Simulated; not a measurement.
# Eu2Sb2O6, a composed functional: a self-consistent calculation at fixed positions

Program: an electronic-structure code (development build), plane waves with its own PAW datasets. The cell is a known structure type with other elements put in, at an estimated volume. It was generated, and needn't be a real material.

## Input

Lengths are in Å, energies in eV and positions fractional. Keys for the starting density, mixing and convergence are left out.

```yaml
crystal:
  lattice:
    - [2.759781, 4.78008, 0.0]
    - [-2.759781, 4.78008, 0.0]
    - [0.0, -3.186716, 5.52963]
  atoms:
    - { symbol: Eu, position: [0.6391, 0.6391, 0.9173] }
    - { symbol: Eu, position: [0.3609, 0.3609, 0.0827] }
    - { symbol: Sb, position: [0.83904, 0.83904, 0.51712] }
    - { symbol: Sb, position: [0.16096, 0.16096, 0.48288] }
    - { symbol: O, position: [0.8099, 0.0413, 0.2914] }
    - { symbol: O, position: [0.4402, 0.8099, 0.2914] }
    - { symbol: O, position: [0.0413, 0.4402, 0.2914] }
    - { symbol: O, position: [0.1901, 0.9587, 0.7086] }
    - { symbol: O, position: [0.5598, 0.1901, 0.7086] }
    - { symbol: O, position: [0.9587, 0.5598, 0.7086] }
kpoints:
  mp_grid: { grid: [4, 4, 3], shift: [0.5, 0.5, 0.0] }
magnetization:
  spin_polarized: false
scf:
  occupations: { method: fermi_dirac }
  lower_state_search: standard
hamiltonian:
  pseudopotentials: { kind: paw }
  xc: { exchange: r2scan, correlation: pbesol }
basis:
  ecutwfc: 500
```

## Result

- Free energy: -34008.0718 eV per cell, -3400.8072 eV per atom (its zero depends on the PAW datasets)
- Energy extrapolated to zero smearing: -34007.9162 eV per cell
- Valence electrons: 100
- k-points at the start of the run: 24
- Spin: not polarised

Electrons near each atom are the smooth valence density's integral over a sphere (radii in Å: Eu 1.40, Sb 1.40, O 0.95). The spheres may overlap, only waves up to 11 Å⁻¹ are summed, and the values aren't ionic charges.

| Atom | Electrons |
|---|---|
| Eu 1 | 14.84 |
| Eu 2 | 14.84 |
| Sb 3 | 13.58 |
| Sb 4 | 13.58 |
| O 5 | 5.80 |
| O 6 | 5.80 |
| O 7 | 5.80 |
| O 8 | 5.80 |
| O 9 | 5.80 |
| O 10 | 5.80 |

Long-wave Fourier components of the smooth valence density, as its integral over the cell times exp(-iG·r), in electrons:

| h k l | d, Å | Re | Im |
|---|---|---|---|
| 0 0 1 | 5.530 | -8.94 | 0.00 |
| 1 0 -1 | 4.142 | -18.0 | 0.00 |
| 0 1 -1 | 4.142 | -18.0 | 0.00 |
| 1 1 0 | 4.142 | -18.0 | 0.00 |
| 0 1 1 | 3.133 | -28.3 | 0.00 |
| 1 0 1 | 3.133 | -28.3 | 0.00 |
| 1 1 -2 | 3.133 | -28.3 | 0.00 |
| 0 0 2 | 2.765 | 2.85 | 0.00 |
| 1 -1 0 | 2.760 | 22.6 | 0.00 |
| 2 1 -1 | 2.760 | 22.6 | 0.00 |
| 1 2 -1 | 2.760 | 22.6 | 0.00 |
| 0 1 -2 | 2.726 | 9.75 | 0.00 |
| 1 0 -2 | 2.726 | 9.75 | 0.00 |
| 1 1 1 | 2.726 | 9.75 | 0.00 |

This state isn't known to be the ground state.
